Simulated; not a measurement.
# RbF3Nb, PBE with spin-orbit coupling: a self-consistent calculation at fixed positions

Program: an electronic-structure code (development build), plane waves with its own PAW datasets. The cell is a known structure type with other elements put in, at an estimated volume. It was generated, and needn't be a real material.

## Input

Lengths are in Å, energies in eV and positions fractional. Keys for the starting density, mixing and convergence are left out.

```yaml
crystal:
  lattice:
    - [4.247012, 0.0, 0.0]
    - [0.0, 4.247012, 0.0]
    - [0.0, 0.0, 4.247012]
  atoms:
    - { symbol: Rb, position: [0.0, 0.0, 0.0] }
    - { symbol: F, position: [0.5, 0.5, 0.0] }
    - { symbol: F, position: [0.0, 0.5, 0.5] }
    - { symbol: F, position: [0.5, 0.0, 0.5] }
    - { symbol: Nb, position: [0.5, 0.5, 0.5], spin: 1, spin_axis: [0.0, 0.0, 1.0] }
kpoints:
  mp_grid: { grid: [4, 4, 4], shift: [0.0, 0.0, 0.0] }
magnetization:
  noncollinear: true
  spin_orbit: true
scf:
  occupations: { method: fermi_dirac }
hamiltonian:
  pseudopotentials: { kind: paw_fr }
  xc: pbe
basis:
  ecutwfc: 420
```

## Result

- Free energy: -10248.6382 eV per cell, -2049.7276 eV per atom (its zero depends on the PAW datasets)
- Energy extrapolated to zero smearing: -10248.6268 eV per cell
- Valence electrons: 43
- k-points at the start of the run: 18
- Spin: spinor wavefunctions
- Total spin moment of the cell: about (0.0, 0.0, 2.9) μB

Electrons near each atom are the smooth valence density's integral over a sphere (radii in Å: Rb 1.40, F 0.96, Nb 1.40). The spheres may overlap, only waves up to 11 Å⁻¹ are summed, and the values aren't ionic charges. The spin moments are the program's own, under a smooth weight round each atom that overlaps its neighbours', so an atom can show some of a neighbour's spin and they needn't add up to the total.

| Atom | Electrons | Spin moment (x, y, z), μB |
|---|---|---|
| Rb 1 | 7.47 | 0.00, 0.00, 0.02 |
| F 2 | 6.76 | 0.00, 0.00, 0.29 |
| F 3 | 6.76 | 0.00, 0.00, 0.29 |
| F 4 | 6.76 | 0.00, 0.00, 0.29 |
| Nb 5 | 11.63 | 0.00, 0.00, 1.74 |

Long-wave Fourier components of the smooth valence density, as its integral over the cell times exp(-iG·r), in electrons:

| h k l | d, Å | Re | Im |
|---|---|---|---|
| 0 0 1 | 4.247 | -9.54 | 0.00 |
| 0 1 0 | 4.247 | -9.54 | 0.00 |
| 1 0 0 | 4.247 | -9.54 | 0.00 |
| 0 1 1 | 3.003 | 5.58 | 0.00 |
| 0 1 -1 | 3.003 | 5.58 | 0.00 |
| 1 0 1 | 3.003 | 5.58 | 0.00 |
| 1 0 -1 | 3.003 | 5.58 | 0.00 |
| 1 1 0 | 3.003 | 5.58 | 0.00 |
| 1 -1 0 | 3.003 | 5.58 | 0.00 |
| 1 1 1 | 2.452 | 12.1 | 0.00 |
| 1 1 -1 | 2.452 | 12.1 | 0.00 |
| 1 -1 1 | 2.452 | 12.1 | 0.00 |
| 1 -1 -1 | 2.452 | 12.1 | 0.00 |
| 0 0 2 | 2.123 | 19.1 | 0.00 |

This state isn't known to be the ground state.
